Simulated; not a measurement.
# IrP, PBEsol with spin-orbit coupling: a self-consistent calculation at fixed positions

Program: an electronic-structure code (development build), plane waves with its own PAW datasets. The cell is a known structure type with other elements put in, then strained and with its atoms displaced. It was generated, and needn't be a real material.

## Input

Lengths are in Å, energies in eV and positions fractional. Keys for the starting density, mixing and convergence are left out.

```yaml
crystal:
  lattice:
    - [-0.064716, 2.678594, 2.62575]
    - [2.602402, -0.027896, 2.58893]
    - [2.581277, 2.62065, -0.006772]
  atoms:
    - { symbol: Ir, position: [0.095818, 0.035505, 0.995489], spin: 1, spin_axis: [0.70173, 0.71244, -0.00184] }
    - { symbol: P, position: [0.219514, 0.28521, 0.262465] }
kpoints:
  mp_grid: { grid: [6, 6, 6], shift: [0.0, 0.5, 0.5] }
magnetization:
  noncollinear: true
  spin_orbit: true
scf:
  occupations: { method: fermi_dirac, width: 0.0108 }
hamiltonian:
  pseudopotentials: { kind: paw_fr }
  xc: pbesol
basis:
  ecutwfc: 420
```

## Result

- Free energy: -12569.3250 eV per cell, -6284.6625 eV per atom (its zero depends on the PAW datasets)
- Energy extrapolated to zero smearing: -12569.3248 eV per cell
- Valence electrons: 22
- k-points at the start of the run: 216
- Spin: spinor wavefunctions, with every site's spin moment under 0.01 μB

Electrons near each atom are the smooth valence density's integral over a sphere (radii in Å: Ir 1.40, P 1.39). The spheres may overlap, only waves up to 11 Å⁻¹ are summed, and the values aren't ionic charges.

| Atom | Electrons |
|---|---|
| Ir 1 | 16.49 |
| P 2 | 5.90 |

Long-wave Fourier components of the smooth valence density, as its integral over the cell times exp(-iG·r), in electrons:

| h k l | d, Å | Re | Im |
|---|---|---|---|
| 1 0 0 | 3.101 | 8.75 | -7.63 |
| 0 1 0 | 3.043 | 9.42 | -3.98 |
| 0 0 1 | 3.012 | 9.84 | -1.47 |
| 1 1 1 | 3.001 | 7.06 | -5.48 |
| 1 0 1 | 2.662 | 6.04 | -4.96 |
| 0 1 1 | 2.623 | 7.23 | -1.36 |
| 1 1 0 | 2.610 | 4.53 | -6.31 |
| 1 -1 0 | 1.899 | 5.03 | -1.78 |
| 2 1 1 | 1.874 | 1.05 | -4.86 |
| 1 0 -1 | 1.866 | 4.23 | -2.84 |
| 0 1 -1 | 1.854 | 4.86 | -1.23 |
| 1 1 2 | 1.839 | 3.51 | -3.31 |
| 1 2 1 | 1.835 | 2.57 | -4.06 |
| 2 0 1 | 1.622 | 1.26 | -3.38 |

This state isn't known to be the ground state.
